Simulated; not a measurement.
# DyF, PBE: a self-consistent calculation at fixed positions

Program: an electronic-structure code (development build), plane waves with its own PAW datasets. The cell is a known structure type with other elements put in, at an estimated volume. It was generated, and needn't be a real material.

## Input

Lengths are in Å, energies in eV and positions fractional. Keys for the starting density, mixing and convergence are left out.

```yaml
crystal:
  lattice:
    - [0.0, 2.600074, 2.600074]
    - [2.600074, 0.0, 2.600074]
    - [2.600074, 2.600074, 0.0]
  atoms:
    - { symbol: Dy, position: [0.0, 0.0, 0.0] }
    - { symbol: F, position: [0.5, 0.5, 0.5] }
kpoints:
  mp_grid: { grid: [6, 6, 6], shift: [0.0, 0.0, 0.0] }
magnetization:
  spin_polarized: false
scf:
  occupations: { method: fermi_dirac }
  lower_state_search: "off"
hamiltonian:
  pseudopotentials: { kind: paw }
  xc: pbe
basis:
  ecutwfc: 420
```

## Result

- Free energy: -11412.0791 eV per cell, -5706.0395 eV per atom (its zero depends on the PAW datasets)
- Energy extrapolated to zero smearing: -11411.7205 eV per cell
- Valence electrons: 27
- k-points at the start of the run: 16
- Spin: not polarised

Electrons near each atom are the smooth valence density's integral over a sphere (radii in Å: Dy 1.40, F 0.96). The spheres may overlap, only waves up to 11 Å⁻¹ are summed, and the values aren't ionic charges.

| Atom | Electrons |
|---|---|
| Dy 1 | 17.94 |
| F 2 | 6.68 |

Long-wave Fourier components of the smooth valence density, as its integral over the cell times exp(-iG·r), in electrons:

| h k l | d, Å | Re | Im |
|---|---|---|---|
| 0 0 1 | 3.002 | 7.34 | 0.00 |
| 0 1 0 | 3.002 | 7.34 | 0.00 |
| 1 0 0 | 3.002 | 7.34 | 0.00 |
| 1 1 1 | 3.002 | 7.34 | 0.00 |
| 0 1 1 | 2.600 | 16.4 | 0.00 |
| 1 0 1 | 2.600 | 16.4 | 0.00 |
| 1 1 0 | 2.600 | 16.4 | 0.00 |
| 0 1 -1 | 1.839 | 11.4 | 0.00 |
| 1 0 -1 | 1.839 | 11.4 | 0.00 |
| 1 1 2 | 1.839 | 11.4 | 0.00 |
| 1 2 1 | 1.839 | 11.4 | 0.00 |
| 1 -1 0 | 1.839 | 11.4 | 0.00 |
| 2 1 1 | 1.839 | 11.4 | 0.00 |
| 0 1 2 | 1.568 | 3.21 | 0.00 |

This state isn't known to be the ground state.
